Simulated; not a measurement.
# Si2Ca4Ir4, a composed functional: a self-consistent calculation at fixed positions

Program: an electronic-structure code (development build), plane waves with its own PAW datasets. The cell is strained, with displaced atoms. It was generated, and needn't be a real material.

## Input

Lengths are in Å, energies in eV and positions fractional. Keys for the starting density, mixing and convergence are left out.

```yaml
crystal:
  lattice:
    - [4.914932, 2.93738, -0.061393]
    - [4.900885, -2.914093, -0.057806]
    - [1.404595, 0.007546, -7.225631]
  atoms:
    - { symbol: Si, position: [0.618933, 0.433702, 0.762535] }
    - { symbol: Si, position: [0.432943, 0.547923, 0.245518] }
    - { symbol: Ca, position: [0.738435, 0.927259, 0.148222] }
    - { symbol: Ca, position: [0.011183, 0.25898, 0.382717] }
    - { symbol: Ca, position: [0.283911, 0.016279, 0.875207] }
    - { symbol: Ca, position: [0.009961, 0.748948, 0.649102] }
    - { symbol: Ir, position: [0.756463, 0.490631, 0.995293] }
    - { symbol: Ir, position: [0.498876, 0.227973, 0.499754] }
    - { symbol: Ir, position: [0.263927, 0.492229, 0.966127] }
    - { symbol: Ir, position: [0.479695, 0.773175, 0.49592] }
kpoints:
  mp_grid: { grid: [4, 4, 3], shift: [0.5, 0.5, 0.5] }
magnetization:
  spin_polarized: false
scf:
  occupations: { method: fermi_dirac, width: 0.0934 }
  lower_state_search: "off"
hamiltonian:
  pseudopotentials: { kind: paw }
  xc: { exchange: r2scan, correlation: pbesol }
basis:
  ecutwfc: 500
```

## Result

- Free energy: -56436.5690 eV per cell, -5643.6569 eV per atom (its zero depends on the PAW datasets)
- Energy extrapolated to zero smearing: -56436.5237 eV per cell
- Valence electrons: 116
- k-points at the start of the run: 24
- Spin: not polarised

Electrons near each atom are the smooth valence density's integral over a sphere (radii in Å: Si 1.40, Ca 1.40, Ir 1.40). The spheres may overlap, only waves up to 11 Å⁻¹ are summed, and the values aren't ionic charges.

| Atom | Electrons |
|---|---|
| Si 1 | 4.23 |
| Si 2 | 3.81 |
| Ca 3 | 8.50 |
| Ca 4 | 8.50 |
| Ca 5 | 8.54 |
| Ca 6 | 8.57 |
| Ir 7 | 16.34 |
| Ir 8 | 16.08 |
| Ir 9 | 16.20 |
| Ir 10 | 16.11 |

Long-wave Fourier components of the smooth valence density, as its integral over the cell times exp(-iG·r), in electrons:

| h k l | d, Å | Re | Im |
|---|---|---|---|
| 0 0 1 | 7.208 | -0.26 | 3.66 |
| 1 0 0 | 5.008 | -19.6 | -2.05 |
| 0 1 0 | 4.988 | -14.7 | 0.85 |
| 1 1 0 | 4.806 | -3.47 | -1.28 |
| 1 1 1 | 4.435 | -2.75 | 1.99 |
| 1 0 1 | 4.335 | 25.3 | 3.05 |
| 0 1 1 | 4.318 | -26.4 | -2.02 |
| 1 0 -1 | 3.922 | 3.36 | 1.20 |
| 0 1 -1 | 3.915 | -14.1 | 3.87 |
| 1 1 -1 | 3.670 | 2.09 | -2.39 |
| 0 0 2 | 3.604 | 39.4 | 7.01 |
| 1 1 2 | 3.213 | 15.9 | -4.33 |
| 1 0 2 | 3.085 | -5.21 | -4.04 |
| 0 1 2 | 3.078 | -1.83 | -8.30 |

This state isn't known to be the ground state.
